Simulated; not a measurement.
# O3Cu2Rb2, r2SCAN +U: a self-consistent calculation at fixed positions

Program: an electronic-structure code (development build), plane waves with its own PAW datasets. The cell is a known structure type with other elements put in, at an estimated volume. It was generated, and needn't be a real material.

## Input

Lengths are in Å, energies in eV and positions fractional. Keys for the starting density, mixing and convergence are left out.

```yaml
crystal:
  lattice:
    - [2.90568178, 5.03278768, 0.0]
    - [-2.90568178, 5.03278768, 0.0]
    - [0.0, -3.35518842, 4.80652014]
  atoms:
    - { symbol: O, position: [0.0, 0.0, 0.5] }
    - { symbol: O, position: [0.5, 0.0, 0.5] }
    - { symbol: O, position: [0.0, 0.5, 0.5] }
    - { symbol: Cu, position: [0.2351, 0.2351, 0.7053], spin: 1.0 }
    - { symbol: Cu, position: [0.7649, 0.7649, 0.2947], spin: -1.0 }
    - { symbol: Rb, position: [0.0, 0.0, 0.0] }
    - { symbol: Rb, position: [0.5, 0.5, 0.5] }
kpoints:
  mp_grid: { grid: [4, 4, 4], shift: [0.0, 0.0, 0.5] }
magnetization:
  spin_polarized: true
scf:
  occupations: { method: fermi_dirac }
hamiltonian:
  pseudopotentials: { kind: paw }
  xc: r2scan
  hubbard:
    projectors: all-electron-ortho-atomic
    sites: [{ species: Cu, l: d, u_eff: 6.91 }]
basis:
  ecutwfc: 500
```

## Result

- Free energy: -21518.0424 eV per cell, -3074.0061 eV per atom (its zero depends on the PAW datasets)
- Energy extrapolated to zero smearing: -21517.9964 eV per cell
- Valence electrons: 74
- k-points at the start of the run: 10
- Spin: collinear
- Total spin moment of the cell: about -1.1 μB

Electrons near each atom are the smooth valence density's integral over a sphere (radii in Å: O 0.95, Cu 1.40, Rb 1.40). The spheres may overlap, only waves up to 11 Å⁻¹ are summed, and the values aren't ionic charges. The spin moments are the program's own, from other spheres that don't overlap.

| Atom | Electrons | Spin moment, μB |
|---|---|---|
| O 1 | 5.53 | -0.28 |
| O 2 | 5.53 | -0.28 |
| O 3 | 5.53 | -0.28 |
| Cu 4 | 18.79 | -0.12 |
| Cu 5 | 18.79 | -0.12 |
| Rb 6 | 7.48 | 0.00 |
| Rb 7 | 7.48 | 0.01 |

Long-wave Fourier components of the smooth valence density, as its integral over the cell times exp(-iG·r), in electrons:

| h k l | d, Å | Re | Im |
|---|---|---|---|
| 0 0 1 | 4.806 | -26.1 | 0.00 |
| 0 1 0 | 4.752 | 8.72 | 0.00 |
| 1 0 0 | 4.752 | 8.72 | 0.00 |
| 1 1 -1 | 4.752 | 8.72 | 0.00 |
| 0 1 -1 | 4.127 | -25.6 | 0.00 |
| 1 0 -1 | 4.127 | -25.6 | 0.00 |
| 1 1 0 | 4.127 | -25.6 | 0.00 |
| 0 1 1 | 2.931 | 30.6 | 0.00 |
| 1 0 1 | 2.931 | 30.6 | 0.00 |
| 1 1 -2 | 2.931 | 30.6 | 0.00 |
| 1 2 -1 | 2.906 | 32.2 | 0.00 |
| 1 -1 0 | 2.906 | 32.2 | 0.00 |
| 2 1 -1 | 2.906 | 32.2 | 0.00 |
| 0 1 -2 | 2.502 | 15.7 | 0.00 |

This state isn't known to be the ground state.
